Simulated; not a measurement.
# Se3, PBE: a self-consistent calculation at fixed positions

Program: an electronic-structure code (development build), plane waves with its own PAW datasets. The cell is strained, with displaced atoms. It was generated, and needn't be a real material.

## Input

Lengths are in Å, energies in eV and positions fractional. Keys for the starting density, mixing and convergence are left out.

```yaml
crystal:
  lattice:
    - [2.274531, 3.894959, 0.004132]
    - [-2.170441, 3.834863, 0.007663]
    - [-0.004006, 0.007726, 4.987935]
  atoms:
    - { symbol: Se, position: [0.209441, 0.764643, 0.326818] }
    - { symbol: Se, position: [0.015647, 0.250001, 0.635442] }
    - { symbol: Se, position: [0.777392, 0.000719, 0.014] }
kpoints:
  mp_grid: { grid: [5, 5, 4], shift: [0.0, 0.5, 0.5] }
magnetization:
  spin_polarized: false
scf:
  occupations: { method: fermi_dirac }
  lower_state_search: "off"
hamiltonian:
  pseudopotentials: { kind: paw }
  xc: pbe
basis:
  ecutwfc: 420
```

## Result

- Free energy: -16407.0155 eV per cell, -5469.0052 eV per atom (its zero depends on the PAW datasets)
- Energy extrapolated to zero smearing: -16407.0123 eV per cell
- Valence electrons: 48
- k-points at the start of the run: 50
- Spin: not polarised

Electrons near each atom are the smooth valence density's integral over a sphere (radii in Å: Se 1.40). The spheres may overlap, only waves up to 11 Å⁻¹ are summed, and the values aren't ionic charges.

| Atom | Electrons |
|---|---|
| Se 1 | 14.95 |
| Se 2 | 14.81 |
| Se 3 | 14.88 |

Long-wave Fourier components of the smooth valence density, as its integral over the cell times exp(-iG·r), in electrons:

| h k l | d, Å | Re | Im |
|---|---|---|---|
| 0 0 1 | 4.988 | -1.71 | -2.98 |
| 1 0 0 | 3.898 | 17.6 | -0.95 |
| 1 1 0 | 3.864 | 13.1 | 1.84 |
| 0 1 0 | 3.808 | 13.4 | -0.12 |
| 1 0 1 | 3.071 | -14.2 | 22.0 |
| 1 0 -1 | 3.071 | 0.96 | 10.7 |
| 1 1 1 | 3.059 | 8.30 | 6.48 |
| 1 1 -1 | 3.050 | -13.1 | 27.6 |
| 0 1 1 | 3.031 | 28.1 | 0.31 |
| 0 1 -1 | 3.022 | -7.33 | 3.94 |
| 0 0 2 | 2.494 | 2.72 | -3.29 |
| 2 1 0 | 2.255 | -6.39 | -13.3 |
| 1 -1 0 | 2.222 | -5.82 | 13.9 |
| 1 2 0 | 2.203 | -7.62 | 17.6 |

This state isn't known to be the ground state.
